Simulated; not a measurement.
# Mn2Sr2Sn2, a composed functional: a self-consistent calculation at fixed positions

Program: an electronic-structure code (development build), plane waves with its own PAW datasets. The cell is strained, with displaced atoms. It was generated, and needn't be a real material.

## Input

Lengths are in Å, energies in eV and positions fractional. Keys for the starting density, mixing and convergence are left out.

```yaml
crystal:
  lattice:
    - [4.682749, 0.010511, -0.018349]
    - [0.010511, 4.652068, -0.004208]
    - [-0.030542, -0.007004, 7.72841]
  atoms:
    - { symbol: Mn, position: [0.72801, 0.24365, 0.498211], spin: 4.5 }
    - { symbol: Mn, position: [0.24838, 0.775446, 0.505895], spin: 4.5 }
    - { symbol: Sr, position: [0.250688, 0.244515, 0.171697] }
    - { symbol: Sr, position: [0.734319, 0.746451, 0.839217] }
    - { symbol: Sn, position: [0.246585, 0.217113, 0.719828] }
    - { symbol: Sn, position: [0.742756, 0.775296, 0.288136] }
kpoints:
  mp_grid: { grid: [2, 2, 1], shift: [0, 0, 0] }
magnetization:
  spin_polarized: true
scf:
  occupations: { method: fermi_dirac }
  lower_state_search: full
hamiltonian:
  pseudopotentials: { kind: paw }
  xc:
    exchange: pbe
    correlation: pbe
    exx: [{ coeff: 0.153, omega: 0.447 }, { coeff: 0.115 }]
basis:
  ecutwfc: 420
```

## Result

The hybrid ran on the mesh above. Its free energy and density were then corrected to a 4×4×3 mesh, by adding the change that a PBE run showed between the two meshes.

- Free energy: -26943.0823 eV per cell, -4490.5137 eV per atom (its zero depends on the PAW datasets)
- Valence electrons: 78
- k-points at the start of the run: 4
- Spin: collinear
- Total spin moment of the cell: about 0.0 μB

Electrons near each atom are the smooth valence density's integral over a sphere (radii in Å: Mn 1.40, Sr 1.40, Sn 1.40). The spheres may overlap, only waves up to 11 Å⁻¹ are summed, and the values aren't ionic charges. The spin moments are the program's own, from other spheres that don't overlap.

| Atom | Electrons | Spin moment, μB |
|---|---|---|
| Mn 1 | 13.95 | -4.15 |
| Mn 2 | 13.97 | 4.10 |
| Sr 3 | 8.03 | 0.00 |
| Sr 4 | 8.02 | 0.00 |
| Sn 5 | 12.43 | 0.00 |
| Sn 6 | 12.43 | 0.00 |

Long-wave Fourier components of the smooth valence density, as its integral over the cell times exp(-iG·r), in electrons:

| h k l | d, Å | Re | Im |
|---|---|---|---|
| 0 0 1 | 7.728 | -24.9 | 0.20 |
| 1 0 0 | 4.683 | -2.59 | -0.16 |
| 0 1 0 | 4.652 | 6.63 | -0.06 |
| 1 0 -1 | 4.019 | -8.66 | -0.24 |
| 1 0 1 | 3.991 | 11.2 | 0.16 |
| 0 1 -1 | 3.989 | -11.5 | -0.24 |
| 0 1 1 | 3.982 | 5.28 | 0.25 |
| 0 0 2 | 3.864 | -0.68 | 0.71 |
| 1 1 0 | 3.308 | -6.24 | -1.48 |
| 1 -1 0 | 3.293 | 6.03 | -2.56 |
| 1 1 -1 | 3.048 | -25.0 | -1.06 |
| 1 -1 -1 | 3.034 | 19.1 | 3.10 |
| 1 1 1 | 3.033 | -18.5 | 0.00 |
| 1 -1 1 | 3.025 | 24.6 | 2.45 |

This state isn't known to be the ground state.
